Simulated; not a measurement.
# N2U2Br2, PBE0: a self-consistent calculation at fixed positions

Program: an electronic-structure code (development build), plane waves with its own PAW datasets. The cell matches entry 1537497 of the Crystallography Open Database, at 1.008 times its volume per atom.

## Input

Lengths are in Å, energies in eV and positions fractional. Keys for the starting density, mixing and convergence are left out.

```yaml
crystal:
  lattice:
    - [3.953854, 0.0, 0.0]
    - [0.0, 3.953854, 0.0]
    - [0.0, 0.0, 7.969863]
  atoms:
    - { symbol: "N", position: [0.0, 0.0, 0.0] }
    - { symbol: "N", position: [0.5, 0.5, 0.0] }
    - { symbol: U, position: [0.0, 0.5, 0.144] }
    - { symbol: U, position: [0.5, 0.0, 0.856] }
    - { symbol: Br, position: [0.0, 0.5, 0.65] }
    - { symbol: Br, position: [0.5, 0.0, 0.35] }
kpoints:
  mp_grid: { grid: [3, 3, 1], shift: [0, 0, 0] }
magnetization:
  spin_polarized: false
scf:
  occupations: { method: fermi_dirac }
hamiltonian:
  pseudopotentials: { kind: paw }
  xc: pbe0
basis:
  ecutwfc: 420
```

## Result

The hybrid ran on the mesh above. Its free energy and density were then corrected to a 5×5×3 mesh, by adding the change that a PBE run showed between the two meshes.

- Free energy: -34518.6529 eV per cell, -5753.1088 eV per atom (its zero depends on the PAW datasets)
- Valence electrons: 52
- Spin: not polarised

Electrons near each atom are the smooth valence density's integral over a sphere (radii in Å: N 1.02, U 1.40, Br 1.40). The spheres may overlap, only waves up to 11 Å⁻¹ are summed, and the values aren't ionic charges.

| Atom | Electrons |
|---|---|
| N 1 | 5.07 |
| N 2 | 5.07 |
| U 3 | 10.96 |
| U 4 | 10.96 |
| Br 5 | 6.13 |
| Br 6 | 6.13 |

Long-wave Fourier components of the smooth valence density, as the integral over the cell of the density times exp(-iG·r), in electrons:

| h k l | d, Å | Re | Im |
|---|---|---|---|
| 0 0 1 | 7.970 | 17.2 | 0.00 |
| 0 0 2 | 3.985 | 2.20 | 0.00 |
| 0 1 1 | 3.542 | 0.00 | 4.68 |
| 0 1 -1 | 3.542 | 0.00 | -4.68 |
| 1 0 1 | 3.542 | 0.00 | -4.78 |
| 1 0 -1 | 3.542 | 0.00 | 4.78 |
| 0 1 2 | 2.807 | 0.00 | 14.3 |
| 0 1 -2 | 2.807 | 0.00 | -14.3 |
| 1 0 2 | 2.807 | 0.00 | -14.2 |
| 1 0 -2 | 2.807 | 0.00 | 14.2 |
| 1 1 0 | 2.796 | -7.99 | 0.00 |
| 1 -1 0 | 2.796 | -7.99 | 0.00 |
| 0 0 3 | 2.657 | 2.39 | 0.00 |
| 1 1 1 | 2.638 | 3.47 | 0.00 |

This state isn't known to be the ground state.
